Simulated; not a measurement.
# Sm2Cd4, PBE +U: a self-consistent calculation at fixed positions

Program: an electronic-structure code (development build), plane waves with its own PAW datasets. The cell matches entry 1524583 of the Crystallography Open Database, at 0.997 times its volume per atom.

## Input

Lengths are in Å, energies in eV and positions fractional. Keys for the starting density, mixing and convergence are left out.

```yaml
crystal:
  lattice:
    - [4.97353, 8.614406, 0.0]
    - [-2.486765, 4.307203, 0.0]
    - [0.0, 0.0, 3.454202]
  atoms:
    - { symbol: Sm, position: [0.0, 0.0, 0.0], spin: 5.0 }
    - { symbol: Sm, position: [0.5, 0.0, 0.0], spin: -5.0 }
    - { symbol: Cd, position: [0.16665, 0.3334, 0.43], spin: 0.0 }
    - { symbol: Cd, position: [0.66665, 0.3334, 0.43], spin: 0.0 }
    - { symbol: Cd, position: [0.33335, 0.6666, 0.57], spin: 0.0 }
    - { symbol: Cd, position: [0.83335, 0.6666, 0.57], spin: 0.0 }
kpoints:
  mp_grid: { grid: [2, 4, 5], shift: [0.5, 0.0, 0.5] }
magnetization:
  spin_polarized: true
  magnetic_field: -24.34
scf:
  occupations: { method: fermi_dirac, width: 0.0113 }
hamiltonian:
  pseudopotentials: { kind: paw }
  xc: pbe
  hubbard:
    projectors: all-electron-ortho-atomic
    sites: [{ species: Sm, l: f, u_eff: 5.21 }]
basis:
  ecutwfc: 420
```

## Result

- Free energy: -49507.3455 eV per cell, -8251.2243 eV per atom (its zero depends on the PAW datasets)
- Energy extrapolated to zero smearing: -49507.3448 eV per cell
- Valence electrons: 112
- k-points at the start of the run: 20
- Spin: collinear
- Total spin moment of the cell: about -0.1 μB

Electrons near each atom are the smooth valence density's integral over a sphere (radii in Å: Sm 1.40, Cd 1.40). The spheres may overlap, only waves up to 11 Å⁻¹ are summed, and the values aren't ionic charges. The spin moments are the program's own, from other spheres that don't overlap.

| Atom | Electrons | Spin moment, μB |
|---|---|---|
| Sm 1 | 13.87 | 5.93 |
| Sm 2 | 13.87 | -5.93 |
| Cd 3 | 18.82 | 0.00 |
| Cd 4 | 18.82 | -0.01 |
| Cd 5 | 18.82 | -0.01 |
| Cd 6 | 18.82 | 0.00 |

Long-wave Fourier components of the smooth valence density, as its integral over the cell times exp(-iG·r), in electrons:

| h k l | d, Å | Re | Im |
|---|---|---|---|
| 0 1 0 | 4.307 | -9.51 | 0.00 |
| 2 0 0 | 4.307 | -9.44 | 0.00 |
| 2 1 0 | 4.307 | -9.47 | 0.00 |
| 0 0 1 | 3.454 | -33.2 | 0.00 |
| 0 1 1 | 2.695 | 20.1 | 0.00 |
| 0 1 -1 | 2.695 | 56.7 | 0.00 |
| 2 0 1 | 2.695 | 20.0 | 0.00 |
| 2 0 -1 | 2.695 | 56.7 | 0.00 |
| 2 1 1 | 2.695 | 56.7 | 0.00 |
| 2 1 -1 | 2.695 | 20.0 | 0.00 |
| 2 -1 0 | 2.487 | 60.7 | 0.00 |
| 2 2 0 | 2.487 | 60.7 | 0.00 |
| 4 1 0 | 2.487 | 60.7 | 0.00 |
| 0 2 0 | 2.154 | -8.06 | 0.00 |

A later search on this cell and these settings reached a lower state, so the state above isn't the ground state. An open f shell has many self-consistent states, and a run often ends in a higher one.
